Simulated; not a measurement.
# Mn3ZnN, HSE06: a self-consistent calculation at fixed positions

Program: an electronic-structure code (development build), plane waves with its own PAW datasets. The cell matches entry 1009051 of the Crystallography Open Database, at 1.044 times its volume per atom.

## Input

Lengths are in Å, energies in eV and positions fractional. Keys for the starting density, mixing and convergence are left out.

```yaml
crystal:
  lattice:
    - [3.959017, 0.0, 0.0]
    - [0.0, 3.959017, 0.0]
    - [0.0, 0.0, 3.959017]
  atoms:
    - { symbol: Mn, position: [0.0, 0.5, 0.5], spin: -4.5 }
    - { symbol: Mn, position: [0.5, 0.0, 0.5], spin: -4.5 }
    - { symbol: Mn, position: [0.5, 0.5, 0.0], spin: 4.5 }
    - { symbol: Zn, position: [0.0, 0.0, 0.0] }
    - { symbol: "N", position: [0.5, 0.5, 0.5] }
kpoints:
  mp_grid: { grid: [3, 3, 3], shift: [0, 0, 0] }
magnetization:
  spin_polarized: true
scf:
  occupations: { method: fermi_dirac, width: 0.1497 }
hamiltonian:
  pseudopotentials: { kind: paw }
  xc: hse06
basis:
  ecutwfc: 420
```

## Result

The hybrid ran on the mesh above. Its free energy and density were then corrected to a 5×5×5 mesh, by adding the change that a PBE run showed between the two meshes.

- Free energy: -15398.1131 eV per cell, -3079.6226 eV per atom (its zero depends on the PAW datasets)
- Valence electrons: 62
- k-points at the start of the run: 6
- Spin: collinear
- Total spin moment of the cell: about -3.5 μB

Electrons near each atom are the smooth valence density's integral over a sphere (radii in Å: Mn 1.40, Zn 1.40, N 1.02). The spheres may overlap, only waves up to 11 Å⁻¹ are summed, and the values aren't ionic charges. The spin moments are the program's own, from other spheres that don't overlap.

| Atom | Electrons | Spin moment, μB |
|---|---|---|
| Mn 1 | 14.69 | -3.44 |
| Mn 2 | 14.69 | -3.44 |
| Mn 3 | 14.69 | 3.46 |
| Zn 4 | 11.42 | 0.06 |
| N 5 | 5.20 | 0.04 |

Long-wave Fourier components of the smooth valence density, as its integral over the cell times exp(-iG·r), in electrons:

| h k l | d, Å | Re | Im |
|---|---|---|---|
| 0 0 1 | 3.959 | -6.20 | 0.00 |
| 0 1 0 | 3.959 | -6.21 | 0.00 |
| 1 0 0 | 3.959 | -6.21 | 0.00 |
| 0 1 1 | 2.799 | 1.43 | 0.00 |
| 0 1 -1 | 2.799 | 1.43 | 0.00 |
| 1 0 1 | 2.799 | 1.43 | 0.00 |
| 1 0 -1 | 2.799 | 1.43 | 0.00 |
| 1 1 0 | 2.799 | 1.39 | 0.00 |
| 1 -1 0 | 2.799 | 1.39 | 0.00 |
| 1 1 1 | 2.286 | 29.9 | 0.00 |
| 1 1 -1 | 2.286 | 29.9 | 0.00 |
| 1 -1 1 | 2.286 | 29.9 | 0.00 |
| 1 -1 -1 | 2.286 | 29.9 | 0.00 |
| 0 0 2 | 1.980 | 30.7 | 0.00 |

This state isn't known to be the ground state.
